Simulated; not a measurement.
# PaNa3F8, LDA: a self-consistent calculation at fixed positions

Program: an electronic-structure code (development build), plane waves with its own PAW datasets. The cell matches entry 4337364 of the Crystallography Open Database, at 1.009 times its volume per atom.

## Input

Lengths are in Å, energies in eV and positions fractional. Keys for the starting density, mixing and convergence are left out.

```yaml
crystal:
  lattice:
    - [0.0, 5.458464, 0.0]
    - [5.458464, 0.0, 0.0]
    - [2.729232, 2.729232, -5.44101]
  atoms:
    - { symbol: Pa, position: [0.0, 0.0, 0.0] }
    - { symbol: Na, position: [0.25, 0.75, 0.5] }
    - { symbol: Na, position: [0.75, 0.25, 0.5] }
    - { symbol: Na, position: [0.5, 0.5, 0.0] }
    - { symbol: F, position: [0.35021, 0.35021, 0.76618] }
    - { symbol: F, position: [0.35021, 0.88361, 0.76618] }
    - { symbol: F, position: [0.88361, 0.88361, 0.76618] }
    - { symbol: F, position: [0.88361, 0.35021, 0.76618] }
    - { symbol: F, position: [0.64979, 0.11639, 0.23382] }
    - { symbol: F, position: [0.64979, 0.64979, 0.23382] }
    - { symbol: F, position: [0.11639, 0.64979, 0.23382] }
    - { symbol: F, position: [0.11639, 0.11639, 0.23382] }
kpoints:
  mp_grid: { grid: [4, 4, 4], shift: [0.0, 0.0, 0.0] }
magnetization:
  spin_polarized: false
scf:
  occupations: { method: fermi_dirac }
  lower_state_search: "off"
hamiltonian:
  pseudopotentials: { kind: paw }
  xc: lda
basis:
  ecutwfc: 420
```

## Result

- Free energy: -24046.7046 eV per cell, -2003.8921 eV per atom (its zero depends on the PAW datasets)
- Energy extrapolated to zero smearing: -24046.7046 eV per cell
- Valence electrons: 96
- k-points at the start of the run: 13
- Spin: not polarised

Electrons near each atom are the smooth valence density's integral over a sphere (radii in Å: Pa 1.40, Na 1.40, F 0.96). The spheres may overlap, only waves up to 11 Å⁻¹ are summed, and the values aren't ionic charges.

| Atom | Electrons |
|---|---|
| Pa 1 | 9.83 |
| Na 2 | 8.33 |
| Na 3 | 8.33 |
| Na 4 | 8.33 |
| F 5 | 6.70 |
| F 6 | 6.70 |
| F 7 | 6.70 |
| F 8 | 6.70 |
| F 9 | 6.70 |
| F 10 | 6.70 |
| F 11 | 6.70 |
| F 12 | 6.70 |

Long-wave Fourier components of the smooth valence density, as its integral over the cell times exp(-iG·r), in electrons:

| h k l | d, Å | Re | Im |
|---|---|---|---|
| 0 0 1 | 5.441 | 6.34 | 0.00 |
| 0 1 0 | 4.879 | 4.52 | 0.00 |
| 0 1 1 | 4.879 | 4.52 | 0.00 |
| 1 0 0 | 4.879 | 4.52 | 0.00 |
| 1 0 1 | 4.879 | 4.52 | 0.00 |
| 1 1 1 | 3.860 | -0.17 | 0.00 |
| 1 -1 0 | 3.860 | -0.17 | 0.00 |
| 1 1 0 | 3.148 | 25.5 | 0.00 |
| 1 1 2 | 3.148 | 25.5 | 0.00 |
| 1 -1 1 | 3.148 | 25.5 | 0.00 |
| 1 -1 -1 | 3.148 | 25.5 | 0.00 |
| 0 1 2 | 3.021 | -4.75 | 0.00 |
| 0 1 -1 | 3.021 | -4.75 | 0.00 |
| 1 0 2 | 3.021 | -4.75 | 0.00 |

This state isn't known to be the ground state.
